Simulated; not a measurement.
# SnScPd2, LDA with spin-orbit coupling: a self-consistent calculation at fixed positions

Program: an electronic-structure code (development build), plane waves with its own PAW datasets. The cell is a crystal's, with a point defect. It was generated, and needn't be a real material.

## Input

Lengths are in Å, energies in eV and positions fractional. Keys for the starting density, mixing and convergence are left out.

```yaml
crystal:
  lattice:
    - [-0.051808, 3.062464, 3.16169]
    - [3.121127, -0.08816, 3.198042]
    - [3.083827, 3.061516, -0.05086]
  atoms:
    - { symbol: Sn, position: [0.511535, 0.495301, 0.470953] }
    - { symbol: Sc, position: [0.27443, 0.205189, 0.237175] }
    - { symbol: Pd, position: [0.75397, 0.788058, 0.619567], spin: 1, spin_axis: [0.70962, 0.70449, -0.0117] }
    - { symbol: Pd, position: [0.059309, 0.025499, 0.968608], spin: 1, spin_axis: [0.70962, 0.70449, -0.0117] }
kpoints:
  mp_grid: { grid: [5, 5, 5], shift: [0.5, 0.0, 0.0] }
magnetization:
  noncollinear: true
  spin_orbit: true
scf:
  occupations: { method: fermi_dirac, width: 0.0776 }
hamiltonian:
  pseudopotentials: { kind: paw_fr }
  xc: lda
basis:
  ecutwfc: 420
```

## Result

- Free energy: -21665.3228 eV per cell, -5416.3307 eV per atom (its zero depends on the PAW datasets)
- Energy extrapolated to zero smearing: -21665.3037 eV per cell
- Valence electrons: 61
- k-points at the start of the run: 125
- Spin: spinor wavefunctions, with every site's spin moment under 0.01 μB

Electrons near each atom are the smooth valence density's integral over a sphere (radii in Å: Sn 1.40, Sc 1.40, Pd 1.40). The spheres may overlap, only waves up to 11 Å⁻¹ are summed, and the values aren't ionic charges.

| Atom | Electrons |
|---|---|
| Sn 1 | 12.72 |
| Sc 2 | 10.12 |
| Pd 3 | 17.71 |
| Pd 4 | 17.67 |

Long-wave Fourier components of the smooth valence density, as the integral over the cell of the density times exp(-iG·r), in electrons:

| h k l | d, Å | Re | Im |
|---|---|---|---|
| 0 1 0 | 3.695 | 8.96 | 3.44 |
| 1 0 0 | 3.639 | 2.13 | 1.83 |
| 0 0 1 | 3.635 | -5.41 | 2.57 |
| 1 1 1 | 3.558 | 8.58 | -9.68 |
| 1 1 0 | 3.204 | 0.67 | -4.31 |
| 0 1 1 | 3.127 | 4.10 | -6.74 |
| 1 0 1 | 3.104 | 5.27 | -9.24 |
| 0 1 -1 | 2.261 | 23.1 | -10.6 |
| 1 0 -1 | 2.244 | 23.5 | -13.8 |
| 1 -1 0 | 2.236 | 27.1 | -2.59 |
| 1 2 1 | 2.232 | 25.7 | 1.79 |
| 2 1 1 | 2.199 | 24.1 | -0.58 |
| 1 1 2 | 2.172 | 19.6 | 10.0 |
| 1 2 0 | 1.940 | -4.53 | -6.98 |

This state isn't known to be the ground state.
